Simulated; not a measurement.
# Pr2Fe2O2As2, PBE: a self-consistent calculation at fixed positions

Program: an electronic-structure code (development build), plane waves with its own PAW datasets. The cell is disordered. It was generated, and needn't be a real material.

## Input

Lengths are in Å, energies in eV and positions fractional. Keys for the starting density, mixing and convergence are left out.

```yaml
crystal:
  lattice:
    - [5.788127, -0.02876, -0.946413]
    - [0.627346, 4.617418, -1.10604]
    - [0.10291, 0.319724, 5.315827]
  atoms:
    - { symbol: Pr, position: [0.818992, 0.930219, 0.554677] }
    - { symbol: Pr, position: [0.151922, 0.362983, 0.459907] }
    - { symbol: Fe, position: [0.608103, 0.469124, 0.550122] }
    - { symbol: Fe, position: [0.369786, 0.895833, 0.74265] }
    - { symbol: O, position: [0.650835, 0.273935, 0.16485] }
    - { symbol: O, position: [0.416371, 0.329374, 0.879301] }
    - { symbol: As, position: [0.90349, 0.359011, 0.965978] }
    - { symbol: As, position: [0.421007, 0.91862, 0.193318] }
kpoints:
  mp_grid: { grid: [3, 4, 4], shift: [0.5, 0.0, 0.5] }
magnetization:
  spin_polarized: false
scf:
  occupations: { method: fermi_dirac }
  lower_state_search: "off"
hamiltonian:
  pseudopotentials: { kind: paw }
  xc: pbe
basis:
  ecutwfc: 420
```

## Result

- Free energy: -33671.6586 eV per cell, -4208.9573 eV per atom (its zero depends on the PAW datasets)
- Energy extrapolated to zero smearing: -33671.2957 eV per cell
- Valence electrons: 100
- k-points at the start of the run: 24
- Spin: not polarised

Electrons near each atom are the smooth valence density's integral over a sphere (radii in Å: Pr 1.40, Fe 1.40, O 0.95, As 1.40). The spheres may overlap, only waves up to 11 Å⁻¹ are summed, and the values aren't ionic charges.

| Atom | Electrons |
|---|---|
| Pr 1 | 10.68 |
| Pr 2 | 10.63 |
| Fe 3 | 15.73 |
| Fe 4 | 15.59 |
| O 5 | 5.48 |
| O 6 | 5.42 |
| As 7 | 14.06 |
| As 8 | 14.04 |

Long-wave Fourier components of the smooth valence density, as its integral over the cell times exp(-iG·r), in electrons:

| h k l | d, Å | Re | Im |
|---|---|---|---|
| 1 0 0 | 5.747 | -19.9 | 2.36 |
| 0 0 1 | 5.212 | -8.46 | 9.10 |
| 0 1 0 | 4.672 | -0.69 | -10.6 |
| 1 0 -1 | 4.110 | 2.23 | -2.29 |
| 1 1 0 | 3.905 | -0.24 | -24.8 |
| 0 1 -1 | 3.773 | 7.61 | -5.65 |
| 1 0 1 | 3.652 | 5.87 | -3.90 |
| 1 1 -1 | 3.489 | -8.72 | -15.8 |
| 1 -1 0 | 3.398 | -18.1 | -3.27 |
| 0 1 1 | 3.245 | 0.88 | -9.69 |
| 1 -1 1 | 2.900 | -19.7 | 4.26 |
| 2 0 0 | 2.874 | 5.89 | 16.2 |
| 1 1 1 | 2.856 | -0.82 | -3.27 |
| 1 -1 -1 | 2.796 | -25.1 | -4.47 |

This state isn't known to be the ground state.
